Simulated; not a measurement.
# Cs4O8Li2Co2, LDA: a self-consistent calculation at fixed positions

Program: an electronic-structure code (development build), plane waves with its own PAW datasets. The cell is a known structure type with other elements put in, at an estimated volume. It was generated, and needn't be a real material.

## Input

Lengths are in Å, energies in eV and positions fractional. Keys for the starting density, mixing and convergence are left out.

```yaml
crystal:
  lattice:
    - [5.99192214, 0.0, 0.0]
    - [2.99596058, -5.99977358, 0.0]
    - [0.0, 0.0, -8.00395102]
  atoms:
    - { symbol: Cs, position: [0.3936, 0.2128, 0.0489], spin: 0.0 }
    - { symbol: Cs, position: [0.6064, 0.7872, 0.5489], spin: 0.0 }
    - { symbol: O, position: [0.3626, 0.2748, 0.4132], spin: 0.0 }
    - { symbol: O, position: [0.6374, 0.7252, 0.9132], spin: 0.0 }
    - { symbol: O, position: [0.1024, 0.323, 0.7118], spin: 0.0 }
    - { symbol: O, position: [0.8976, 0.677, 0.2118], spin: 0.0 }
    - { symbol: O, position: [0.5746, 0.323, 0.7118], spin: 0.0 }
    - { symbol: O, position: [0.4254, 0.677, 0.2118], spin: 0.0 }
    - { symbol: Li, position: [0.8011, 0.3978, 0.8191], spin: 0.0 }
    - { symbol: Li, position: [0.1989, 0.6022, 0.3191], spin: 0.0 }
    - { symbol: Cs, position: [0.9317, 0.1366, 0.4074], spin: 0.0 }
    - { symbol: Cs, position: [0.0683, 0.8634, 0.9074], spin: 0.0 }
    - { symbol: O, position: [0.1617, 0.6766, 0.5609], spin: 0.0 }
    - { symbol: O, position: [0.8383, 0.3234, 0.0609], spin: 0.0 }
    - { symbol: Co, position: [0.302, 0.396, 0.6059], spin: 3.0 }
    - { symbol: Co, position: [0.698, 0.604, 0.1059], spin: 3.0 }
kpoints:
  mp_grid: { grid: [4, 3, 3], shift: [0.5, 0.5, 0.5] }
magnetization:
  spin_polarized: true
scf:
  occupations: { method: methfessel_paxton, width: 0.1023 }
hamiltonian:
  pseudopotentials: { kind: paw }
  xc: lda
basis:
  ecutwfc: 420
```

## Result

- Free energy: -36992.0884 eV per cell, -2312.0055 eV per atom (its zero depends on the PAW datasets)
- Energy extrapolated to zero smearing: -36992.0884 eV per cell
- Valence electrons: 124
- k-points at the start of the run: 12
- Spin: collinear, with every site's spin moment under 0.01 μB

Electrons near each atom are the smooth valence density's integral over a sphere (radii in Å: Cs 1.40, O 0.95, Li 1.40, Co 1.39). The spheres may overlap, only waves up to 11 Å⁻¹ are summed, and the values aren't ionic charges.

| Atom | Electrons |
|---|---|
| Cs 1 | 6.69 |
| Cs 2 | 6.69 |
| O 3 | 5.59 |
| O 4 | 5.59 |
| O 5 | 5.60 |
| O 6 | 5.60 |
| O 7 | 5.60 |
| O 8 | 5.60 |
| Li 9 | 3.87 |
| Li 10 | 3.87 |
| Cs 11 | 6.70 |
| Cs 12 | 6.70 |
| O 13 | 5.59 |
| O 14 | 5.59 |
| Co 15 | 18.96 |
| Co 16 | 18.96 |

Long-wave Fourier components of the smooth valence density, as its integral over the cell times exp(-iG·r), in electrons:

| h k l | d, Å | Re | Im |
|---|---|---|---|
| 0 1 0 | 6.000 | -33.7 | 0.00 |
| 1 0 0 | 5.361 | -9.03 | 0.00 |
| 1 1 0 | 5.361 | -9.03 | 0.00 |
| 0 1 1 | 4.801 | 15.3 | 14.3 |
| 0 1 -1 | 4.801 | -15.3 | 14.3 |
| 1 0 1 | 4.454 | 14.0 | 29.1 |
| 1 0 -1 | 4.454 | -14.0 | 29.1 |
| 1 1 1 | 4.454 | -14.0 | -29.1 |
| 1 1 -1 | 4.454 | 14.0 | -29.1 |
| 0 0 2 | 4.002 | 9.07 | -28.0 |
| 0 1 2 | 3.329 | 4.25 | 26.4 |
| 0 1 -2 | 3.329 | 4.25 | -26.4 |
| 1 -1 0 | 3.327 | 23.5 | 0.00 |
| 1 2 0 | 3.327 | 23.5 | 0.00 |

This state isn't known to be the ground state.
